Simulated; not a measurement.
# SiNb3, a composed functional: a self-consistent calculation at fixed positions

Program: an electronic-structure code (development build), plane waves with its own PAW datasets. The cell matches entry 1538028 of the Crystallography Open Database, at 1.008 times its volume per atom.

## Input

Lengths are in Å, energies in eV and positions fractional. Keys for the starting density, mixing and convergence are left out.

```yaml
crystal:
  lattice:
    - [4.23079355, 0.0, 0.0]
    - [0.0, 4.23079355, 0.0]
    - [0.0, 0.0, 4.23079355]
  atoms:
    - { symbol: Si, position: [0.0, 0.0, 0.0] }
    - { symbol: Nb, position: [0.0, 0.5, 0.5] }
    - { symbol: Nb, position: [0.5, 0.0, 0.5] }
    - { symbol: Nb, position: [0.5, 0.5, 0.0] }
kpoints:
  mp_grid: { grid: [4, 4, 4], shift: [0.0, 0.0, 0.0] }
magnetization:
  spin_polarized: false
scf:
  occupations: { method: fermi_dirac }
  lower_state_search: "off"
hamiltonian:
  pseudopotentials: { kind: paw }
  xc: { exchange: slater, correlation: lda }
basis:
  ecutwfc: 420
```

## Result

- Free energy: -13936.5193 eV per cell, -3484.1298 eV per atom (its zero depends on the PAW datasets)
- Energy extrapolated to zero smearing: -13936.4334 eV per cell
- Valence electrons: 43
- k-points at the start of the run: 10
- Spin: not polarised

Electrons near each atom are the smooth valence density's integral over a sphere (radii in Å: Si 1.40, Nb 1.40). The spheres may overlap, only waves up to 11 Å⁻¹ are summed, and the values aren't ionic charges.

| Atom | Electrons |
|---|---|
| Si 1 | 3.27 |
| Nb 2 | 11.30 |
| Nb 3 | 11.30 |
| Nb 4 | 11.30 |

Long-wave Fourier components of the smooth valence density, as its integral over the cell times exp(-iG·r), in electrons:

| h k l | d, Å | Re | Im |
|---|---|---|---|
| 0 0 1 | 4.231 | -7.08 | 0.00 |
| 0 1 0 | 4.231 | -7.08 | 0.00 |
| 1 0 0 | 4.231 | -7.08 | 0.00 |
| 0 1 1 | 2.992 | -5.64 | 0.00 |
| 0 1 -1 | 2.992 | -5.64 | 0.00 |
| 1 0 1 | 2.992 | -5.64 | 0.00 |
| 1 0 -1 | 2.992 | -5.64 | 0.00 |
| 1 1 0 | 2.992 | -5.64 | 0.00 |
| 1 -1 0 | 2.992 | -5.64 | 0.00 |
| 1 1 1 | 2.443 | 15.9 | 0.00 |
| 1 1 -1 | 2.443 | 15.9 | 0.00 |
| 1 -1 1 | 2.443 | 15.9 | 0.00 |
| 1 -1 -1 | 2.443 | 15.9 | 0.00 |
| 0 0 2 | 2.115 | 12.4 | 0.00 |

This state isn't known to be the ground state.
